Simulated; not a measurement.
# NiO3Nb2, a composed functional: a self-consistent calculation at fixed positions

Program: an electronic-structure code (development build), plane waves with its own PAW datasets. The cell is a known structure type with other elements put in, at an estimated volume. It was generated, and needn't be a real material.

## Input

Lengths are in Å, energies in eV and positions fractional. Keys for the starting density, mixing and convergence are left out.

```yaml
crystal:
  lattice:
    - [2.220078, 2.093456, 0.0]
    - [2.220078, -2.093456, 0.0]
    - [1.410307, 0.0, -9.859986]
  atoms:
    - { symbol: Ni, position: [0.702, 0.702, 0.495], spin: 2.0 }
    - { symbol: O, position: [0.183, 0.183, 0.503] }
    - { symbol: O, position: [0.837, 0.837, 0.323] }
    - { symbol: Nb, position: [0.312, 0.312, 0.273], spin: -1.0 }
    - { symbol: Nb, position: [0.182, 0.182, 0.719], spin: 1.0 }
    - { symbol: O, position: [0.718, 0.718, 0.662] }
kpoints:
  mp_grid: { grid: [6, 6, 2], shift: [0, 0, 0] }
magnetization:
  spin_polarized: true
scf:
  occupations: { method: methfessel_paxton, width: 0.0837 }
hamiltonian:
  pseudopotentials: { kind: paw }
  xc:
    exchange: hjs_pbesol
    correlation: pbesol
    exx: { coeff: 0.207, omega: 0.237 }
basis:
  ecutwfc: 420
```

## Result

- Free energy: -16515.0717 eV per cell, -2752.5119 eV per atom (its zero depends on the PAW datasets)
- Energy extrapolated to zero smearing: -16515.0718 eV per cell
- Valence electrons: 62
- k-points at the start of the run: 26
- Spin: collinear
- Total spin moment of the cell: about 1.9 μB

Electrons near each atom are the smooth valence density's integral over a sphere (radii in Å: Ni 1.38, O 0.95, Nb 1.40). The spheres may overlap, only waves up to 11 Å⁻¹ are summed, and the values aren't ionic charges. The spin moments are the program's own, from other spheres that don't overlap.

| Atom | Electrons | Spin moment, μB |
|---|---|---|
| Ni 1 | 19.08 | 1.42 |
| O 2 | 5.75 | 0.21 |
| O 3 | 5.89 | 0.00 |
| Nb 4 | 11.37 | -0.29 |
| Nb 5 | 11.35 | 0.32 |
| O 6 | 5.91 | 0.06 |

Long-wave Fourier components of the smooth valence density, as its integral over the cell times exp(-iG·r), in electrons:

| h k l | d, Å | Re | Im |
|---|---|---|---|
| 0 0 1 | 9.860 | -32.9 | -0.80 |
| 0 0 2 | 4.930 | -2.89 | -0.68 |
| 0 0 3 | 3.287 | -2.19 | 0.82 |
| 0 1 0 | 3.032 | -0.49 | 4.71 |
| 1 0 0 | 3.032 | -0.49 | 4.71 |
| 0 1 1 | 2.981 | 1.46 | -8.10 |
| 1 0 1 | 2.981 | 1.46 | -8.10 |
| 0 1 -1 | 2.821 | 1.45 | -12.7 |
| 1 0 -1 | 2.821 | 1.45 | -12.7 |
| 0 1 2 | 2.703 | -3.77 | 15.2 |
| 1 0 2 | 2.703 | -3.77 | 15.2 |
| 0 1 -2 | 2.477 | -2.47 | 13.1 |
| 1 0 -2 | 2.477 | -2.47 | 13.1 |
| 0 0 4 | 2.465 | 21.0 | 1.45 |

This state isn't known to be the ground state.
